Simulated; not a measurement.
# Rh2YBSi, a composed functional: a self-consistent calculation at fixed positions

Program: an electronic-structure code (development build), plane waves with its own PAW datasets. The cell is a crystal's, with a point defect. It was generated, and needn't be a real material.

## Input

Lengths are in Å, energies in eV and positions fractional. Keys for the starting density, mixing and convergence are left out.

```yaml
crystal:
  lattice:
    - [-0.037826, 3.979191, 0.007718]
    - [3.975609, -0.037826, 0.024712]
    - [1.938485, 1.961186, -4.739918]
  atoms:
    - { symbol: Rh, position: [0.757535, 0.225375, 0.528516] }
    - { symbol: Rh, position: [0.263183, 0.779359, 0.466049] }
    - { symbol: "Y", position: [0.941737, 0.99951, 0.997665] }
    - { symbol: B, position: [0.376677, 0.303937, 0.25708] }
    - { symbol: Si, position: [0.67119, 0.620222, 0.73806] }
kpoints:
  mp_grid: { grid: [5, 5, 4], shift: [0.5, 0.5, 0.0] }
magnetization:
  spin_polarized: false
scf:
  occupations: { method: fermi_dirac, width: 0.0122 }
  lower_state_search: "off"
hamiltonian:
  pseudopotentials: { kind: paw }
  xc: { exchange: r2scan, correlation: pbesol }
basis:
  ecutwfc: 500
```

## Result

- Free energy: -17514.5979 eV per cell, -3502.9196 eV per atom (its zero depends on the PAW datasets)
- Energy extrapolated to zero smearing: -17514.5973 eV per cell
- Valence electrons: 52
- k-points at the start of the run: 51
- Spin: not polarised

Electrons near each atom are the smooth valence density's integral over a sphere (radii in Å: Rh 1.40, Y 1.40, B 1.15, Si 1.40). The spheres may overlap, only waves up to 11 Å⁻¹ are summed, and the values aren't ionic charges.

| Atom | Electrons |
|---|---|
| Rh 1 | 16.75 |
| Rh 2 | 16.77 |
| Y 3 | 8.93 |
| B 4 | 2.83 |
| Si 5 | 4.32 |

Long-wave Fourier components of the smooth valence density, as its integral over the cell times exp(-iG·r), in electrons:

| h k l | d, Å | Re | Im |
|---|---|---|---|
| 0 0 1 | 4.756 | -20.0 | -0.08 |
| 0 1 0 | 3.684 | 8.85 | -0.55 |
| 1 0 0 | 3.676 | 3.44 | 2.69 |
| 1 0 1 | 3.665 | -1.18 | 3.04 |
| 0 1 1 | 3.651 | 4.36 | -0.56 |
| 1 -1 0 | 2.839 | -13.7 | 1.85 |
| 1 1 1 | 2.786 | -13.7 | 3.37 |
| 0 1 -1 | 2.494 | -1.02 | 0.23 |
| 1 0 -1 | 2.485 | 8.83 | 0.66 |
| 1 0 2 | 2.475 | 11.3 | 1.56 |
| 0 1 2 | 2.463 | 0.90 | 0.62 |
| 1 -1 1 | 2.444 | 19.8 | 0.61 |
| 1 -1 -1 | 2.431 | 21.2 | 0.60 |
| 1 1 0 | 2.416 | 20.1 | 0.40 |

This state isn't known to be the ground state.
